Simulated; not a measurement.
# Hg3Tl, PBEsol: a self-consistent calculation at fixed positions

Program: an electronic-structure code (development build), plane waves with its own PAW datasets. The cell matches entry 1523185 of the Crystallography Open Database, at 1.043 times its volume per atom.

## Input

Lengths are in Å, energies in eV and positions fractional. Keys for the starting density, mixing and convergence are left out.

```yaml
crystal:
  lattice:
    - [4.689758, 0.0, 0.0]
    - [0.0, 4.689758, 0.0]
    - [0.0, 0.0, 4.689758]
  atoms:
    - { symbol: Hg, position: [0.0, 0.5, 0.5] }
    - { symbol: Hg, position: [0.5, 0.0, 0.5] }
    - { symbol: Hg, position: [0.5, 0.5, 0.0] }
    - { symbol: Tl, position: [0.0, 0.0, 0.0] }
kpoints:
  mp_grid: { grid: [4, 4, 4], shift: [0.0, 0.0, 0.0] }
magnetization:
  spin_polarized: false
scf:
  occupations: { method: fermi_dirac }
  lower_state_search: "off"
hamiltonian:
  pseudopotentials: { kind: paw }
  xc: pbesol
basis:
  ecutwfc: 420
```

## Result

- Free energy: -52299.7119 eV per cell, -13074.9280 eV per atom (its zero depends on the PAW datasets)
- Energy extrapolated to zero smearing: -52299.6826 eV per cell
- Valence electrons: 73
- k-points at the start of the run: 10
- Spin: not polarised

Electrons near each atom are the smooth valence density's integral over a sphere (radii in Å: Hg 1.40, Tl 1.40). The spheres may overlap, only waves up to 11 Å⁻¹ are summed, and the values aren't ionic charges.

| Atom | Electrons |
|---|---|
| Hg 1 | 18.51 |
| Hg 2 | 18.51 |
| Hg 3 | 18.51 |
| Tl 4 | 11.22 |

Long-wave Fourier components of the smooth valence density, as its integral over the cell times exp(-iG·r), in electrons:

| h k l | d, Å | Re | Im |
|---|---|---|---|
| 0 0 1 | 4.690 | -6.54 | 0.00 |
| 0 1 0 | 4.690 | -6.54 | 0.00 |
| 1 0 0 | 4.690 | -6.54 | 0.00 |
| 0 1 1 | 3.316 | -5.89 | 0.00 |
| 0 1 -1 | 3.316 | -5.89 | 0.00 |
| 1 0 1 | 3.316 | -5.89 | 0.00 |
| 1 0 -1 | 3.316 | -5.89 | 0.00 |
| 1 1 0 | 3.316 | -5.89 | 0.00 |
| 1 -1 0 | 3.316 | -5.89 | 0.00 |
| 1 1 1 | 2.708 | 40.3 | 0.00 |
| 1 1 -1 | 2.708 | 40.3 | 0.00 |
| 1 -1 1 | 2.708 | 40.3 | 0.00 |
| 1 -1 -1 | 2.708 | 40.3 | 0.00 |
| 0 0 2 | 2.345 | 34.2 | 0.00 |

This state isn't known to be the ground state.
